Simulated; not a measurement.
# TmSr7F16, PBE +U: a self-consistent calculation at fixed positions

Program: an electronic-structure code (development build), plane waves with its own PAW datasets. The cell is a crystal's, with a point defect. It was generated, and needn't be a real material.

## Input

Lengths are in Å, energies in eV and positions fractional. Keys for the starting density, mixing and convergence are left out.

```yaml
crystal:
  lattice:
    - [0.0, 5.86610149, 5.86610149]
    - [5.86610149, 0.0, 5.86610149]
    - [5.86610149, 5.86610149, 0.0]
  atoms:
    - { symbol: Tm, position: [0.0, 0.0, 0.0], spin: 1.0 }
    - { symbol: Sr, position: [0.0, 0.0, 0.5] }
    - { symbol: Sr, position: [0.0, 0.5, 0.0] }
    - { symbol: Sr, position: [0.0, 0.5, 0.5] }
    - { symbol: Sr, position: [0.5, 0.0, 0.0] }
    - { symbol: Sr, position: [0.5, 0.0, 0.5] }
    - { symbol: Sr, position: [0.5, 0.5, 0.0] }
    - { symbol: Sr, position: [0.5, 0.5, 0.5] }
    - { symbol: F, position: [0.125, 0.125, 0.125] }
    - { symbol: F, position: [0.125, 0.125, 0.625] }
    - { symbol: F, position: [0.125, 0.625, 0.125] }
    - { symbol: F, position: [0.125, 0.625, 0.625] }
    - { symbol: F, position: [0.625, 0.125, 0.125] }
    - { symbol: F, position: [0.625, 0.125, 0.625] }
    - { symbol: F, position: [0.625, 0.625, 0.125] }
    - { symbol: F, position: [0.625, 0.625, 0.625] }
    - { symbol: F, position: [0.375, 0.375, 0.375] }
    - { symbol: F, position: [0.375, 0.375, 0.875] }
    - { symbol: F, position: [0.375, 0.875, 0.375] }
    - { symbol: F, position: [0.375, 0.875, 0.875] }
    - { symbol: F, position: [0.875, 0.375, 0.375] }
    - { symbol: F, position: [0.875, 0.375, 0.875] }
    - { symbol: F, position: [0.875, 0.875, 0.375] }
    - { symbol: F, position: [0.875, 0.875, 0.875] }
kpoints:
  mp_grid: { grid: [3, 3, 3], shift: [0.0, 0.0, 0.0] }
magnetization:
  spin_polarized: true
scf:
  occupations: { method: fermi_dirac }
hamiltonian:
  pseudopotentials: { kind: paw }
  xc: pbe
  hubbard:
    projectors: all-electron-ortho-atomic
    sites: [{ species: Tm, l: f, u_eff: 3.34 }]
basis:
  ecutwfc: 420
```

## Result

- Free energy: -50703.9712 eV per cell, -2112.6655 eV per atom (its zero depends on the PAW datasets)
- Energy extrapolated to zero smearing: -50703.9690 eV per cell
- Valence electrons: 205
- k-points at the start of the run: 4
- Spin: collinear

Electrons near each atom are the smooth valence density's integral over a sphere (radii in Å: Tm 1.40, Sr 1.40, F 0.96). The spheres may overlap, only waves up to 11 Å⁻¹ are summed, and the values aren't ionic charges. The spin moments are the program's own, from other spheres that don't overlap.

| Atom | Electrons | Spin moment, μB |
|---|---|---|
| Tm 1 | 20.86 | 1.01 |
| Sr 2 | 8.04 | 0.00 |
| Sr 3 | 8.04 | 0.00 |
| Sr 4 | 8.04 | 0.00 |
| Sr 5 | 8.04 | 0.00 |
| Sr 6 | 8.04 | 0.00 |
| Sr 7 | 8.04 | 0.00 |
| Sr 8 | 8.02 | 0.00 |
| F 9 | 6.71 | 0.00 |
| F 10 | 6.71 | 0.00 |
| F 11 | 6.71 | 0.00 |
| F 12 | 6.72 | 0.00 |
| F 13 | 6.71 | 0.00 |
| F 14 | 6.72 | 0.00 |
| F 15 | 6.72 | 0.00 |
| F 16 | 6.72 | 0.00 |
| F 17 | 6.72 | 0.00 |
| F 18 | 6.72 | 0.00 |
| F 19 | 6.72 | 0.00 |
| F 20 | 6.71 | 0.00 |
| F 21 | 6.72 | 0.00 |
| F 22 | 6.71 | 0.00 |
| F 23 | 6.71 | 0.00 |
| F 24 | 6.71 | 0.00 |

Eigenvalues of the Hubbard occupation matrices (spin up; spin down):

- Tm 1 4f: 1.00 1.00 1.00 1.00 1.00 1.00 1.00; 0.00 0.99 0.99 0.99 1.00 1.00 1.00

Long-wave Fourier components of the smooth valence density, as its integral over the cell times exp(-iG·r), in electrons:

| h k l | d, Å | Re | Im |
|---|---|---|---|
| 0 1 0 | 6.774 | 12.7 | 0.00 |
| 1 0 0 | 6.774 | 12.7 | 0.00 |
| 0 0 1 | 6.774 | 12.7 | 0.00 |
| 1 1 1 | 6.774 | 12.7 | 0.00 |
| 0 1 1 | 5.866 | 12.6 | 0.00 |
| 1 0 1 | 5.866 | 12.6 | 0.00 |
| 1 1 0 | 5.866 | 12.6 | 0.00 |
| 0 1 -1 | 4.148 | 12.1 | 0.00 |
| 1 0 -1 | 4.148 | 12.1 | 0.00 |
| 1 -1 0 | 4.148 | 12.1 | 0.00 |
| 1 2 1 | 4.148 | 12.1 | 0.00 |
| 2 1 1 | 4.148 | 12.1 | 0.00 |
| 1 1 2 | 4.148 | 12.1 | 0.00 |
| 0 2 1 | 3.537 | 11.8 | 0.00 |

This state isn't known to be the ground state. An open f shell has many self-consistent states, and a run often ends in a higher one.
